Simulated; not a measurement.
# Gd2Tl4O12, PBE: a self-consistent calculation at fixed positions

Program: an electronic-structure code (development build), plane waves with its own PAW datasets. The cell is a slab in vacuum. It was generated, and needn't be a real material.

## Input

Lengths are in Å, energies in eV and positions fractional. Keys for the starting density, mixing and convergence are left out.

```yaml
crystal:
  lattice:
    - [5.589777, 0.0, 0.0]
    - [-2.89489, 4.937271, 0.0]
    - [0.0, 0.0, 19.926863]
  atoms:
    - { symbol: Gd, position: [0.999481, 0.989588, 0.100152] }
    - { symbol: Gd, position: [0.002684, 0.968803, 0.351414] }
    - { symbol: Tl, position: [0.329533, 0.646706, 0.223564] }
    - { symbol: Tl, position: [0.351789, 0.624461, 0.478045] }
    - { symbol: Tl, position: [0.669719, 0.317201, 0.223363] }
    - { symbol: Tl, position: [0.68549, 0.294144, 0.481382] }
    - { symbol: O, position: [0.368433, 0.987421, 0.166672] }
    - { symbol: O, position: [0.37043, 0.959778, 0.421915] }
    - { symbol: O, position: [0.004474, 0.341197, 0.16267] }
    - { symbol: O, position: [0.014491, 0.325672, 0.421562] }
    - { symbol: O, position: [0.641601, 0.626328, 0.16449] }
    - { symbol: O, position: [0.650151, 0.600905, 0.421169] }
    - { symbol: O, position: [0.003505, 0.64152, 0.026738] }
    - { symbol: O, position: [0.014131, 0.621989, 0.282858] }
    - { symbol: O, position: [0.644403, 0.997995, 0.029718] }
    - { symbol: O, position: [0.640286, 0.965976, 0.282832] }
    - { symbol: O, position: [0.356603, 0.352215, 0.028655] }
    - { symbol: O, position: [0.355579, 0.33521, 0.282829] }
kpoints:
  mp_grid: { grid: [4, 4, 1], shift: [0.5, 0.0, 0.0] }
magnetization:
  spin_polarized: false
scf:
  occupations: { method: fermi_dirac }
  lower_state_search: "off"
hamiltonian:
  pseudopotentials: { kind: paw }
  xc: pbe
basis:
  ecutwfc: 420
```

## Result

- Free energy: -71213.4656 eV per cell, -3956.3036 eV per atom (its zero depends on the PAW datasets)
- Energy extrapolated to zero smearing: -71212.5509 eV per cell
- Valence electrons: 160
- k-points at the start of the run: 8
- Spin: not polarised

Electrons near each atom are the smooth valence density's integral over a sphere (radii in Å: Gd 1.40, Tl 1.40, O 0.95). The spheres may overlap, only waves up to 11 Å⁻¹ are summed, and the values aren't ionic charges.

| Atom | Electrons |
|---|---|
| Gd 1 | 15.62 |
| Gd 2 | 15.60 |
| Tl 3 | 11.60 |
| Tl 4 | 11.42 |
| Tl 5 | 11.50 |
| Tl 6 | 11.36 |
| O 7 | 5.54 |
| O 8 | 5.53 |
| O 9 | 5.54 |
| O 10 | 5.58 |
| O 11 | 5.52 |
| O 12 | 5.56 |
| O 13 | 5.15 |
| O 14 | 5.57 |
| O 15 | 5.16 |
| O 16 | 5.52 |
| O 17 | 5.16 |
| O 18 | 5.53 |

Long-wave Fourier components of the smooth valence density, as its integral over the cell times exp(-iG·r), in electrons:

| h k l | d, Å | Re | Im |
|---|---|---|---|
| 0 0 1 | 19.927 | -9.82 | -97.6 |
| 0 0 2 | 9.963 | 2.51 | -1.24 |
| 0 0 3 | 6.642 | -15.4 | -21.3 |
| 0 0 4 | 4.982 | 17.7 | 12.1 |
| 0 1 0 | 4.937 | 2.49 | -0.39 |
| 1 -1 0 | 4.907 | 3.12 | 2.48 |
| 1 0 0 | 4.822 | 2.92 | 0.31 |
| 0 1 1 | 4.792 | 11.9 | -3.41 |
| 0 1 -1 | 4.792 | 9.28 | 6.17 |
| 1 -1 1 | 4.764 | 10.0 | -7.36 |
| 1 -1 -1 | 4.764 | 9.67 | 2.51 |
| 1 0 1 | 4.687 | 9.71 | -5.78 |
| 1 0 -1 | 4.687 | 11.1 | 4.16 |
| 0 1 2 | 4.424 | -2.14 | -2.07 |

This state isn't known to be the ground state.
